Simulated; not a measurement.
# Br2F8Rb2, a composed functional: a self-consistent calculation at fixed positions

Program: an electronic-structure code (development build), plane waves with its own PAW datasets. The cell is strained, with displaced atoms. It was generated, and needn't be a real material.

## Input

Lengths are in Å, energies in eV and positions fractional. Keys for the starting density, mixing and convergence are left out.

```yaml
crystal:
  lattice:
    - [0.011871, 6.393104, -0.005169]
    - [6.351928, 0.011871, -0.003062]
    - [3.184669, 3.207163, -5.757788]
  atoms:
    - { symbol: Br, position: [0.49942, 0.038752, 0.986245] }
    - { symbol: Br, position: [0.97458, 0.487765, 0.03901] }
    - { symbol: F, position: [0.747298, 0.239065, 0.778465] }
    - { symbol: F, position: [0.278827, 0.452581, 0.767641] }
    - { symbol: F, position: [0.492329, 0.959215, 0.761724] }
    - { symbol: F, position: [0.917593, 0.736875, 0.803435] }
    - { symbol: F, position: [0.777226, 0.535571, 0.213406] }
    - { symbol: F, position: [0.231508, 0.728932, 0.216151] }
    - { symbol: F, position: [0.03764, 0.225651, 0.242437] }
    - { symbol: F, position: [0.527382, 0.027885, 0.24083] }
    - { symbol: Rb, position: [0.015615, 0.005946, 0.008938] }
    - { symbol: Rb, position: [0.491371, 0.490588, 0.997372] }
kpoints:
  mp_grid: { grid: [3, 3, 3], shift: [0.5, 0.0, 0.5] }
magnetization:
  spin_polarized: false
scf:
  occupations: { method: gaussian, width: 0.0812 }
  lower_state_search: "off"
hamiltonian:
  pseudopotentials: { kind: paw }
  xc: { exchange: rpbe, correlation: lda }
basis:
  ecutwfc: 420
```

## Result

- Free energy: -18838.9367 eV per cell, -1569.9114 eV per atom (its zero depends on the PAW datasets)
- Energy extrapolated to zero smearing: -18838.9367 eV per cell
- Valence electrons: 88
- k-points at the start of the run: 14
- Spin: not polarised

Electrons near each atom are the smooth valence density's integral over a sphere (radii in Å: Br 1.40, F 0.96, Rb 1.40). The spheres may overlap, only waves up to 11 Å⁻¹ are summed, and the values aren't ionic charges.

| Atom | Electrons |
|---|---|
| Br 1 | 7.33 |
| Br 2 | 8.14 |
| F 3 | 6.85 |
| F 4 | 6.69 |
| F 5 | 6.68 |
| F 6 | 6.70 |
| F 7 | 6.99 |
| F 8 | 6.69 |
| F 9 | 6.72 |
| F 10 | 6.68 |
| Rb 11 | 7.55 |
| Rb 12 | 7.58 |

Long-wave Fourier components of the smooth valence density, as its integral over the cell times exp(-iG·r), in electrons:

| h k l | d, Å | Re | Im |
|---|---|---|---|
| 0 0 1 | 5.754 | 32.0 | -1.11 |
| 1 0 1 | 5.592 | -1.79 | -5.02 |
| 1 0 0 | 5.585 | -0.51 | 1.84 |
| 0 1 1 | 5.563 | -0.90 | 0.53 |
| 0 1 0 | 5.559 | 0.08 | -1.99 |
| 1 1 1 | 4.514 | -14.8 | 0.21 |
| 1 -1 0 | 4.498 | -13.1 | -0.36 |
| 1 1 2 | 3.555 | 3.24 | -2.27 |
| 1 1 0 | 3.549 | -2.73 | 1.82 |
| 1 -1 1 | 3.544 | 0.12 | -0.29 |
| 1 -1 -1 | 3.543 | 3.76 | -6.58 |
| 1 0 2 | 3.292 | -1.07 | -2.50 |
| 1 0 -1 | 3.287 | 3.98 | 6.01 |
| 0 1 2 | 3.285 | 0.09 | 2.58 |

This state isn't known to be the ground state.
